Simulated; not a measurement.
# Ti2Na2F6, a composed functional: a self-consistent calculation at fixed positions

Program: an electronic-structure code (development build), plane waves with its own PAW datasets. The cell is a known structure type with other elements put in, at an estimated volume. It was generated, and needn't be a real material.

## Input

Lengths are in Å, energies in eV and positions fractional. Keys for the starting density, mixing and convergence are left out.

```yaml
crystal:
  lattice:
    - [3.13028124, 0.0, 0.0]
    - [1.56514062, -5.19409263, 0.0]
    - [0.0, 0.0, -7.64001969]
  atoms:
    - { symbol: Ti, position: [0.0, 0.0, 0.0] }
    - { symbol: Ti, position: [0.0, 0.0, 0.5] }
    - { symbol: Na, position: [0.254, 0.492, 0.75] }
    - { symbol: Na, position: [0.746, 0.508, 0.25] }
    - { symbol: F, position: [0.9276, 0.1448, 0.75] }
    - { symbol: F, position: [0.0724, 0.8552, 0.25] }
    - { symbol: F, position: [0.6273, 0.7454, 0.9424] }
    - { symbol: F, position: [0.3727, 0.2546, 0.4424] }
    - { symbol: F, position: [0.3727, 0.2546, 0.0576] }
    - { symbol: F, position: [0.6273, 0.7454, 0.5576] }
kpoints:
  mp_grid: { grid: [6, 4, 3], shift: [0.0, 0.0, 0.0] }
magnetization:
  spin_polarized: false
scf:
  occupations: { method: fermi_dirac }
  lower_state_search: "off"
hamiltonian:
  pseudopotentials: { kind: paw }
  xc: { exchange: rpbe, correlation: pbe }
basis:
  ecutwfc: 420
```

## Result

- Free energy: -12857.9129 eV per cell, -1285.7913 eV per atom (its zero depends on the PAW datasets)
- Energy extrapolated to zero smearing: -12857.7341 eV per cell
- Valence electrons: 84
- k-points at the start of the run: 28
- Spin: not polarised

Electrons near each atom are the smooth valence density's integral over a sphere (radii in Å: Ti 1.40, Na 1.40, F 0.96). The spheres may overlap, only waves up to 11 Å⁻¹ are summed, and the values aren't ionic charges.

| Atom | Electrons |
|---|---|
| Ti 1 | 11.25 |
| Ti 2 | 11.25 |
| Na 3 | 8.26 |
| Na 4 | 8.26 |
| F 5 | 6.77 |
| F 6 | 6.77 |
| F 7 | 6.75 |
| F 8 | 6.75 |
| F 9 | 6.75 |
| F 10 | 6.75 |

Long-wave Fourier components of the smooth valence density, as its integral over the cell times exp(-iG·r), in electrons:

| h k l | d, Å | Re | Im |
|---|---|---|---|
| 0 1 0 | 5.194 | 11.2 | 0.00 |
| 0 1 1 | 4.295 | 1.71 | 0.00 |
| 0 1 -1 | 4.295 | -1.71 | 0.00 |
| 0 0 2 | 3.820 | 8.80 | 0.00 |
| 0 1 2 | 3.077 | 21.1 | 0.00 |
| 0 1 -2 | 3.077 | 21.1 | 0.00 |
| 1 0 0 | 2.997 | 8.92 | 0.00 |
| 1 1 0 | 2.997 | 8.92 | 0.00 |
| 1 0 1 | 2.790 | 2.93 | 0.00 |
| 1 0 -1 | 2.790 | -2.93 | 0.00 |
| 1 1 1 | 2.790 | -2.93 | 0.00 |
| 1 1 -1 | 2.790 | 2.93 | 0.00 |
| 0 2 0 | 2.597 | 2.78 | 0.00 |
| 0 2 1 | 2.459 | 8.53 | 0.00 |

This state isn't known to be the ground state.
